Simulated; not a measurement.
# CCsSe6Y2Zn2, a composed functional: a self-consistent calculation at fixed positions

Program: an electronic-structure code (development build), plane waves with its own PAW datasets. The cell is a crystal's, with a point defect. It was generated, and needn't be a real material.

## Input

Lengths are in Å, energies in eV and positions fractional. Keys for the starting density, mixing and convergence are left out.

```yaml
crystal:
  lattice:
    - [3.895602, 0.015647, -0.025089]
    - [1.917923, -7.528316, -0.079117]
    - [0.066214, -0.092008, -10.373134]
  atoms:
    - { symbol: C, position: [0.741216, 0.511822, 0.750099] }
    - { symbol: Cs, position: [0.190917, 0.494518, 0.278168] }
    - { symbol: Se, position: [0.385497, 0.242391, 0.97747] }
    - { symbol: Se, position: [0.581009, 0.742863, 0.478799] }
    - { symbol: Se, position: [0.656678, 0.737064, 0.050136] }
    - { symbol: Se, position: [0.399813, 0.226649, 0.559974] }
    - { symbol: "Y", position: [0.939758, 0.976431, 0.985053] }
    - { symbol: "Y", position: [0.96717, 0.036149, 0.491193] }
    - { symbol: Se, position: [0.079074, 0.895349, 0.703987] }
    - { symbol: Se, position: [0.970785, 0.104357, 0.253682] }
    - { symbol: Zn, position: [0.456333, 0.106827, 0.74987] }
    - { symbol: Zn, position: [0.543555, 0.965095, 0.246663] }
kpoints:
  mp_grid: { grid: [5, 3, 2], shift: [0.5, 0.5, 0.0] }
magnetization:
  spin_polarized: false
scf:
  occupations: { method: fermi_dirac }
  lower_state_search: "off"
hamiltonian:
  pseudopotentials: { kind: paw }
  xc: { exchange: { pbe: 0.56, rpbe: 0.44 }, correlation: pbe }
total_charge: 2
basis:
  ecutwfc: 420
```

## Result

- Free energy: -53118.1776 eV per cell, -4426.5148 eV per atom (its zero depends on the PAW datasets)
- Energy extrapolated to zero smearing: -53117.9995 eV per cell
- Valence electrons: 153
- k-points at the start of the run: 16
- Spin: not polarised

Electrons near each atom are the smooth valence density's integral over a sphere (radii in Å: C 1.06, Cs 1.40, Se 1.40, Y 1.40, Zn 1.40). The spheres may overlap, only waves up to 11 Å⁻¹ are summed, and the values aren't ionic charges.

| Atom | Electrons |
|---|---|
| C 1 | 2.71 |
| Cs 2 | 6.68 |
| Se 3 | 14.90 |
| Se 4 | 14.74 |
| Se 5 | 15.02 |
| Se 6 | 15.34 |
| Y 7 | 8.98 |
| Y 8 | 9.30 |
| Se 9 | 15.05 |
| Se 10 | 15.40 |
| Zn 11 | 11.49 |
| Zn 12 | 11.53 |

Long-wave Fourier components of the smooth valence density, as its integral over the cell times exp(-iG·r), in electrons:

| h k l | d, Å | Re | Im |
|---|---|---|---|
| 0 0 1 | 10.371 | -5.62 | -3.36 |
| 0 1 0 | 7.535 | 51.8 | -5.05 |
| 0 1 1 | 6.148 | 0.95 | 1.81 |
| 0 1 -1 | 6.045 | -8.63 | -2.75 |
| 0 0 2 | 5.186 | 9.40 | -13.1 |
| 0 1 2 | 4.308 | -9.98 | -0.17 |
| 0 1 -2 | 4.237 | -17.9 | 11.6 |
| 1 0 0 | 3.779 | -17.9 | -0.46 |
| 0 2 0 | 3.768 | -12.6 | -14.1 |
| 1 1 0 | 3.764 | -16.7 | 4.21 |
| 0 2 1 | 3.562 | -10.8 | -5.38 |
| 1 0 1 | 3.560 | 14.0 | 1.36 |
| 1 1 1 | 3.558 | -21.3 | 8.56 |
| 1 0 -1 | 3.541 | -13.9 | 10.4 |

This state isn't known to be the ground state.
